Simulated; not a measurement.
# Nd4Cu4Si4, PBE: a self-consistent calculation at fixed positions

Program: an electronic-structure code (development build), plane waves with its own PAW datasets. The cell is strained, with displaced atoms. It was generated, and needn't be a real material.

## Input

Lengths are in Å, energies in eV and positions fractional. Keys for the starting density, mixing and convergence are left out.

```yaml
crystal:
  lattice:
    - [6.299912, 3.608802, -0.11847]
    - [-2.125551, 3.653108, -0.01606]
    - [4.117595, -0.111536, 7.638996]
  atoms:
    - { symbol: Nd, position: [0.995233, 0.999294, 0.034589] }
    - { symbol: Nd, position: [0.515046, 0.501914, 0.002943] }
    - { symbol: Nd, position: [0.253365, 0.747224, 0.519752] }
    - { symbol: Nd, position: [0.741957, 0.275731, 0.488813] }
    - { symbol: Cu, position: [0.045952, 0.615406, 0.258593] }
    - { symbol: Cu, position: [0.574054, 0.120173, 0.215613] }
    - { symbol: Cu, position: [0.453236, 0.910831, 0.746302] }
    - { symbol: Cu, position: [0.981606, 0.3802, 0.728034] }
    - { symbol: Si, position: [0.304042, 0.345127, 0.770362] }
    - { symbol: Si, position: [0.748343, 0.864357, 0.747574] }
    - { symbol: Si, position: [0.22626, 0.050759, 0.261128] }
    - { symbol: Si, position: [0.673869, 0.566855, 0.24797] }
kpoints:
  mp_grid: { grid: [3, 5, 3], shift: [0.0, 0.5, 0.0] }
magnetization:
  spin_polarized: false
scf:
  occupations: { method: fermi_dirac }
  lower_state_search: "off"
hamiltonian:
  pseudopotentials: { kind: paw }
  xc: pbe
basis:
  ecutwfc: 420
```

## Result

- Free energy: -58365.9294 eV per cell, -4863.8274 eV per atom (its zero depends on the PAW datasets)
- Energy extrapolated to zero smearing: -58364.7540 eV per cell
- Valence electrons: 148
- k-points at the start of the run: 23
- Spin: not polarised

Electrons near each atom are the smooth valence density's integral over a sphere (radii in Å: Nd 1.40, Cu 1.40, Si 1.40). The spheres may overlap, only waves up to 11 Å⁻¹ are summed, and the values aren't ionic charges.

| Atom | Electrons |
|---|---|
| Nd 1 | 11.53 |
| Nd 2 | 11.63 |
| Nd 3 | 11.55 |
| Nd 4 | 11.57 |
| Cu 5 | 18.67 |
| Cu 6 | 19.05 |
| Cu 7 | 19.09 |
| Cu 8 | 18.50 |
| Si 9 | 3.67 |
| Si 10 | 3.46 |
| Si 11 | 3.43 |
| Si 12 | 3.85 |

Long-wave Fourier components of the smooth valence density, as its integral over the cell times exp(-iG·r), in electrons:

| h k l | d, Å | Re | Im |
|---|---|---|---|
| 0 0 1 | 7.687 | 0.02 | -1.96 |
| 1 0 0 | 6.648 | -1.10 | 1.13 |
| 1 0 1 | 6.481 | 1.71 | -0.35 |
| 1 0 -1 | 4.253 | -12.5 | 5.52 |
| 1 0 2 | 4.123 | -0.94 | 2.66 |
| 0 1 -1 | 4.083 | 4.65 | -2.87 |
| 0 1 0 | 4.067 | 0.22 | -2.55 |
| 0 0 2 | 3.844 | -36.4 | -14.3 |
| 1 -1 1 | 3.663 | 2.88 | -1.14 |
| 1 1 0 | 3.641 | -4.48 | 1.72 |
| 2 0 1 | 3.629 | -5.54 | -0.20 |
| 2 0 0 | 3.324 | 44.3 | -10.8 |
| 1 1 -1 | 3.321 | -44.0 | 14.7 |
| 1 -1 0 | 3.320 | -50.8 | -0.32 |

This state isn't known to be the ground state.
